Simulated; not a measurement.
# Nb3Si6, PBE: a self-consistent calculation at fixed positions

Program: an electronic-structure code (development build), plane waves with its own PAW datasets. The cell matches entry 1528655 of the Crystallography Open Database, at 0.989 times its volume per atom.

## Input

Lengths are in Å, energies in eV and positions fractional. Keys for the starting density, mixing and convergence are left out.

```yaml
crystal:
  lattice:
    - [4.801197, 0.0, 0.0]
    - [-2.400599, 4.157962, 0.0]
    - [0.0, 0.0, 6.567647]
  atoms:
    - { symbol: Nb, position: [0.5, 0.0, 0.5] }
    - { symbol: Nb, position: [0.5, 0.5, 0.83333] }
    - { symbol: Nb, position: [0.0, 0.5, 0.16667] }
    - { symbol: Si, position: [0.1599, 0.3198, 0.5] }
    - { symbol: Si, position: [0.8401, 0.1599, 0.83333] }
    - { symbol: Si, position: [0.6802, 0.8401, 0.16667] }
    - { symbol: Si, position: [0.8401, 0.6802, 0.5] }
    - { symbol: Si, position: [0.1599, 0.8401, 0.83333] }
    - { symbol: Si, position: [0.3198, 0.1599, 0.16667] }
kpoints:
  mp_grid: { grid: [4, 4, 3], shift: [0.0, 0.0, 0.0] }
magnetization:
  spin_polarized: false
scf:
  occupations: { method: fermi_dirac }
  lower_state_search: "off"
hamiltonian:
  pseudopotentials: { kind: paw }
  xc: pbe
basis:
  ecutwfc: 420
```

## Result

- Free energy: -17476.7669 eV per cell, -1941.8630 eV per atom (its zero depends on the PAW datasets)
- Energy extrapolated to zero smearing: -17476.7100 eV per cell
- Valence electrons: 63
- k-points at the start of the run: 8
- Spin: not polarised

Electrons near each atom are the smooth valence density's integral over a sphere (radii in Å: Nb 1.40, Si 1.40). The spheres may overlap, only waves up to 11 Å⁻¹ are summed, and the values aren't ionic charges.

| Atom | Electrons |
|---|---|
| Nb 1 | 11.62 |
| Nb 2 | 11.62 |
| Nb 3 | 11.62 |
| Si 4 | 3.66 |
| Si 5 | 3.66 |
| Si 6 | 3.66 |
| Si 7 | 3.66 |
| Si 8 | 3.66 |
| Si 9 | 3.66 |

Long-wave Fourier components of the smooth valence density, as its integral over the cell times exp(-iG·r), in electrons:

| h k l | d, Å | Re | Im |
|---|---|---|---|
| 0 1 0 | 4.158 | -6.39 | 0.00 |
| 1 0 0 | 4.158 | -6.39 | 0.00 |
| 1 -1 0 | 4.158 | -6.39 | 0.00 |
| 0 1 1 | 3.513 | -13.0 | 0.00 |
| 0 1 -1 | 3.513 | -13.0 | 0.00 |
| 1 0 1 | 3.513 | 6.49 | -11.2 |
| 1 0 -1 | 3.513 | 6.49 | 11.2 |
| 1 -1 1 | 3.513 | 6.49 | 11.2 |
| 1 -1 -1 | 3.513 | 6.49 | -11.2 |
| 0 1 2 | 2.577 | 10.0 | 0.00 |
| 0 1 -2 | 2.577 | 10.0 | 0.00 |
| 1 0 2 | 2.577 | -5.02 | -8.69 |
| 1 0 -2 | 2.577 | -5.02 | 8.69 |
| 1 -1 2 | 2.577 | -5.02 | 8.69 |

This state isn't known to be the ground state.
